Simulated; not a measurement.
# Co2TaSn, RPBE: a self-consistent calculation at fixed positions

Program: an electronic-structure code (development build), plane waves with its own PAW datasets. The cell is a known structure type with other elements put in, then strained and with its atoms displaced. It was generated, and needn't be a real material.

## Input

Lengths are in Å, energies in eV and positions fractional. Keys for the starting density, mixing and convergence are left out.

```yaml
crystal:
  lattice:
    - [-0.003494, 3.094372, 3.103996]
    - [3.13161, -0.012113, 3.112614]
    - [3.130139, 3.10152, -0.010642]
  atoms:
    - { symbol: Co, position: [0.250913, 0.252892, 0.25545] }
    - { symbol: Co, position: [0.763488, 0.766188, 0.726916] }
    - { symbol: Ta, position: [0.484773, 0.528777, 0.497961] }
    - { symbol: Sn, position: [0.998807, 0.999936, 0.003566] }
kpoints:
  mp_grid: { grid: [5, 5, 5], shift: [0.0, 0.0, 0.5] }
magnetization:
  spin_polarized: false
scf:
  occupations: { method: fermi_dirac }
  lower_state_search: "off"
hamiltonian:
  pseudopotentials: { kind: paw }
  xc: rpbe
basis:
  ecutwfc: 420
```

## Result

- Free energy: -26239.9266 eV per cell, -6559.9817 eV per atom (its zero depends on the PAW datasets)
- Energy extrapolated to zero smearing: -26239.8438 eV per cell
- Valence electrons: 61
- k-points at the start of the run: 63
- Spin: not polarised

Electrons near each atom are the smooth valence density's integral over a sphere (radii in Å: Co 1.39, Ta 1.40, Sn 1.40). The spheres may overlap, only waves up to 11 Å⁻¹ are summed, and the values aren't ionic charges.

| Atom | Electrons |
|---|---|
| Co 1 | 16.90 |
| Co 2 | 16.90 |
| Ta 3 | 11.08 |
| Sn 4 | 12.43 |

Long-wave Fourier components of the smooth valence density, as its integral over the cell times exp(-iG·r), in electrons:

| h k l | d, Å | Re | Im |
|---|---|---|---|
| 0 1 0 | 3.607 | 2.78 | 1.37 |
| 0 0 1 | 3.605 | -0.98 | -0.45 |
| 1 0 0 | 3.594 | 2.63 | -0.74 |
| 1 1 1 | 3.589 | 1.75 | 0.42 |
| 0 1 1 | 3.133 | -10.6 | -1.25 |
| 1 1 0 | 3.114 | -10.4 | 2.20 |
| 1 0 1 | 3.104 | -10.6 | 0.37 |
| 1 0 -1 | 2.209 | 30.5 | -1.56 |
| 1 2 1 | 2.208 | 30.5 | -3.38 |
| 1 -1 0 | 2.207 | 30.6 | 1.46 |
| 0 1 -1 | 2.205 | 30.4 | -3.03 |
| 1 1 2 | 2.203 | 30.6 | -0.34 |
| 2 1 1 | 2.191 | 30.4 | -1.91 |
| 0 2 1 | 1.888 | 2.14 | 0.92 |

This state isn't known to be the ground state.
